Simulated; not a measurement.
# Sc2O4Co2, PBE +U with spin-orbit coupling: a self-consistent calculation at fixed positions

Program: an electronic-structure code (development build), plane waves with its own PAW datasets. The cell is a known structure type with other elements put in, at an estimated volume. It was generated, and needn't be a real material.

## Input

Lengths are in Å, energies in eV and positions fractional. Keys for the starting density, mixing and convergence are left out.

```yaml
crystal:
  lattice:
    - [1.59273619, 2.75869583, 0.0]
    - [-3.18547237, 5.51739165, 0.0]
    - [-1.59273619, 0.91956192, 5.64313674]
  atoms:
    - { symbol: Sc, position: [0.5, 0.0, 0.5] }
    - { symbol: Sc, position: [0.5, 0.5, 0.5] }
    - { symbol: O, position: [0.1052, 0.3948, 0.3156] }
    - { symbol: O, position: [0.1052, 0.8948, 0.3156] }
    - { symbol: O, position: [0.8948, 0.1052, 0.6844] }
    - { symbol: O, position: [0.8948, 0.6052, 0.6844] }
    - { symbol: Co, position: [0.0, 0.0, 0.0], spin: 3, spin_axis: [-0.26835, 0.15493, 0.95078] }
    - { symbol: Co, position: [0.0, 0.5, 0.0], spin: 3, spin_axis: [-0.26835, 0.15493, 0.95078] }
kpoints:
  mp_grid: { grid: [7, 4, 3], shift: [0.0, 0.0, 0.0] }
magnetization:
  noncollinear: true
  spin_orbit: true
scf:
  occupations: { method: fermi_dirac }
hamiltonian:
  pseudopotentials: { kind: paw_fr }
  xc: pbe
  hubbard:
    projectors: all-electron-ortho-atomic
    sites: [{ species: Co, l: d, u_eff: 1.01 }]
total_charge: 2
basis:
  ecutwfc: 420
```

## Result

- Free energy: -16821.9052 eV per cell, -2102.7382 eV per atom (its zero depends on the PAW datasets)
- Energy extrapolated to zero smearing: -16821.8695 eV per cell
- Valence electrons: 78
- k-points at the start of the run: 84 (the crystal's symmetry wasn't imposed)
- Spin: spinor wavefunctions
- Total spin moment of the cell: about (-0.1, 0.0, 6.0) μB

Electrons near each atom are the smooth valence density's integral over a sphere (radii in Å: Sc 1.40, O 0.95, Co 1.39). The spheres may overlap, only waves up to 11 Å⁻¹ are summed, and the values aren't ionic charges. The spin moments are the program's own, under a smooth weight round each atom that overlaps its neighbours', so an atom can show some of a neighbour's spin and they needn't add up to the total.

| Atom | Electrons | Spin moment (x, y, z), μB |
|---|---|---|
| Sc 1 | 9.84 | 0.00, 0.00, 0.07 |
| Sc 2 | 9.84 | 0.00, 0.00, 0.07 |
| O 3 | 5.74 | -0.01, 0.00, 0.38 |
| O 4 | 5.74 | 0.00, 0.00, 0.37 |
| O 5 | 5.74 | 0.00, 0.00, 0.37 |
| O 6 | 5.74 | -0.01, 0.00, 0.38 |
| Co 7 | 16.73 | -0.02, 0.01, 2.51 |
| Co 8 | 16.72 | -0.03, 0.02, 2.53 |

Eigenvalues of the Hubbard occupation matrices (spin and orbital together):

- Co 7 3d: 0.17 0.17 0.49 0.53 0.90 0.95 1.00 1.00 1.00 1.00
- Co 8 3d: 0.17 0.18 0.44 0.53 0.90 0.96 1.00 1.00 1.00 1.00

Long-wave Fourier components of the smooth valence density, as its integral over the cell times exp(-iG·r), in electrons:

| h k l | d, Å | Re | Im |
|---|---|---|---|
| 0 0 1 | 5.643 | 3.55 | 0.00 |
| 0 0 2 | 2.822 | 24.3 | 0.00 |
| 1 0 0 | 2.723 | 25.2 | 0.00 |
| 0 2 1 | 2.723 | 25.2 | 0.00 |
| 1 2 0 | 2.723 | 25.2 | 0.00 |
| 1 0 -1 | 2.623 | 38.0 | 0.00 |
| 0 2 0 | 2.623 | 38.0 | 0.00 |
| 1 2 1 | 2.623 | 38.0 | 0.00 |
| 1 0 1 | 2.311 | 18.3 | 0.00 |
| 0 2 2 | 2.311 | 18.3 | 0.00 |
| 1 2 -1 | 2.311 | 18.3 | 0.00 |
| 1 0 -2 | 2.139 | -1.92 | 0.00 |
| 0 2 -1 | 2.139 | -1.92 | 0.00 |
| 1 2 2 | 2.139 | -1.92 | 0.00 |

This state isn't known to be the ground state.
